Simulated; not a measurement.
# YPd2Si2, a composed functional: a self-consistent calculation at fixed positions

Program: an electronic-structure code (development build), plane waves with its own PAW datasets. The cell is strained, with displaced atoms. It was generated, and needn't be a real material.

## Input

Lengths are in Å, energies in eV and positions fractional. Keys for the starting density, mixing and convergence are left out.

```yaml
crystal:
  lattice:
    - [0.001789, 4.09398, -0.0075]
    - [4.095649, 0.001789, -0.00322]
    - [2.05256, 2.056832, -4.881017]
  atoms:
    - { symbol: "Y", position: [0.060855, 0.978092, 0.993347] }
    - { symbol: Pd, position: [0.728179, 0.229803, 0.536188] }
    - { symbol: Pd, position: [0.212299, 0.727176, 0.509354] }
    - { symbol: Si, position: [0.340589, 0.357118, 0.287145] }
    - { symbol: Si, position: [0.629189, 0.62645, 0.748511] }
kpoints:
  mp_grid: { grid: [3, 3, 3], shift: [0, 0, 0] }
magnetization:
  spin_polarized: false
scf:
  occupations: { method: fermi_dirac }
hamiltonian:
  pseudopotentials: { kind: paw }
  xc:
    exchange: pbe
    correlation: pbe
    exx: [{ coeff: 0.295, omega: 0.63 }, { coeff: 0.097 }]
basis:
  ecutwfc: 420
```

## Result

The hybrid ran on the mesh above. Its free energy and density were then corrected to a 5×5×4 mesh, by adding the change that a PBE run showed between the two meshes.

- Free energy: -19079.3642 eV per cell, -3815.8728 eV per atom (its zero depends on the PAW datasets)
- Valence electrons: 55
- k-points at the start of the run: 14
- Spin: not polarised

Electrons near each atom are the smooth valence density's integral over a sphere (radii in Å: Y 1.40, Pd 1.40, Si 1.40). The spheres may overlap, only waves up to 11 Å⁻¹ are summed, and the values aren't ionic charges.

| Atom | Electrons |
|---|---|
| Y 1 | 8.86 |
| Pd 2 | 17.90 |
| Pd 3 | 17.90 |
| Si 4 | 3.88 |
| Si 5 | 4.03 |

Long-wave Fourier components of the smooth valence density, as its integral over the cell times exp(-iG·r), in electrons:

| h k l | d, Å | Re | Im |
|---|---|---|---|
| 0 0 1 | 4.876 | -22.5 | 4.71 |
| 1 0 1 | 3.780 | -0.02 | -2.37 |
| 0 1 1 | 3.778 | 6.61 | 1.32 |
| 0 1 0 | 3.774 | 3.90 | 0.76 |
| 1 0 0 | 3.770 | 5.22 | -2.46 |
| 1 1 1 | 2.897 | -15.4 | -4.98 |
| 1 -1 0 | 2.894 | -16.5 | -3.56 |
| 1 0 2 | 2.550 | 9.31 | -1.80 |
| 0 1 2 | 2.548 | 1.52 | 1.29 |
| 0 1 -1 | 2.544 | 3.62 | 0.12 |
| 1 0 -1 | 2.541 | 5.44 | -1.31 |
| 1 1 2 | 2.494 | 23.1 | 0.09 |
| 1 -1 1 | 2.490 | 22.9 | -3.61 |
| 1 -1 -1 | 2.487 | 22.4 | 1.63 |

This state isn't known to be the ground state.
